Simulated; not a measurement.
# Gd2In2Au4, PBE: a self-consistent calculation at fixed positions

Program: an electronic-structure code (development build), plane waves with its own PAW datasets. The cell is strained, with displaced atoms. It was generated, and needn't be a real material.

## Input

Lengths are in Å, energies in eV and positions fractional. Keys for the starting density, mixing and convergence are left out.

```yaml
crystal:
  lattice:
    - [-7.080167, 3.476064, 3.551372]
    - [3.523674, -0.002274, 3.520827]
    - [3.551997, 3.530489, -0.030597]
  atoms:
    - { symbol: Gd, position: [0.267423, 0.736792, 0.783139] }
    - { symbol: Gd, position: [0.765417, 0.195766, 0.255121] }
    - { symbol: In, position: [0.052676, 0.961188, 0.076327] }
    - { symbol: In, position: [0.476178, 0.436761, 0.540695] }
    - { symbol: Au, position: [0.164782, 0.307412, 0.447388] }
    - { symbol: Au, position: [0.579573, 0.871989, 0.93678] }
    - { symbol: Au, position: [0.409895, 0.22362, 0.118869] }
    - { symbol: Au, position: [0.862835, 0.50055, 0.727068] }
kpoints:
  mp_grid: { grid: [3, 4, 4], shift: [0.0, 0.5, 0.0] }
magnetization:
  spin_polarized: true
scf:
  occupations: { method: gaussian, width: 0.1026 }
hamiltonian:
  pseudopotentials: { kind: paw }
  xc: pbe
basis:
  ecutwfc: 420
```

## Result

- Free energy: -82460.2305 eV per cell, -10307.5288 eV per atom (its zero depends on the PAW datasets)
- Energy extrapolated to zero smearing: -82460.2201 eV per cell
- Valence electrons: 138
- k-points at the start of the run: 24
- Spin: collinear
- Total spin moment of the cell: about 14.2 μB

Electrons near each atom are the smooth valence density's integral over a sphere (radii in Å: Gd 1.40, In 1.40, Au 1.40). The spheres may overlap, only waves up to 11 Å⁻¹ are summed, and the values aren't ionic charges. The spin moments are the program's own, from other spheres that don't overlap.

| Atom | Electrons | Spin moment, μB |
|---|---|---|
| Gd 1 | 15.97 | 6.86 |
| Gd 2 | 15.82 | 6.87 |
| In 3 | 11.43 | 0.00 |
| In 4 | 11.69 | -0.01 |
| Au 5 | 18.00 | 0.00 |
| Au 6 | 18.02 | 0.01 |
| Au 7 | 18.03 | 0.01 |
| Au 8 | 17.88 | 0.01 |

Long-wave Fourier components of the smooth valence density, as its integral over the cell times exp(-iG·r), in electrons:

| h k l | d, Å | Re | Im |
|---|---|---|---|
| 1 0 0 | 8.133 | -10.6 | -8.42 |
| 0 0 1 | 4.268 | 9.95 | 3.31 |
| 1 -1 -1 | 4.261 | -12.4 | 11.9 |
| 0 1 0 | 4.260 | -3.52 | -18.4 |
| 1 0 -1 | 4.111 | -13.9 | 5.32 |
| 1 -1 0 | 4.067 | -5.85 | 1.41 |
| 2 0 0 | 4.067 | -4.02 | 4.82 |
| 0 1 1 | 4.064 | -6.88 | -1.66 |
| 2 -1 -1 | 3.539 | -7.76 | -15.8 |
| 1 1 0 | 3.536 | -4.20 | -0.23 |
| 1 0 1 | 3.517 | -10.3 | 7.20 |
| 2 0 -1 | 3.267 | 19.7 | 2.72 |
| 2 -1 0 | 3.227 | -4.17 | -23.6 |
| 1 1 1 | 3.223 | 16.1 | -2.89 |

This state isn't known to be the ground state.
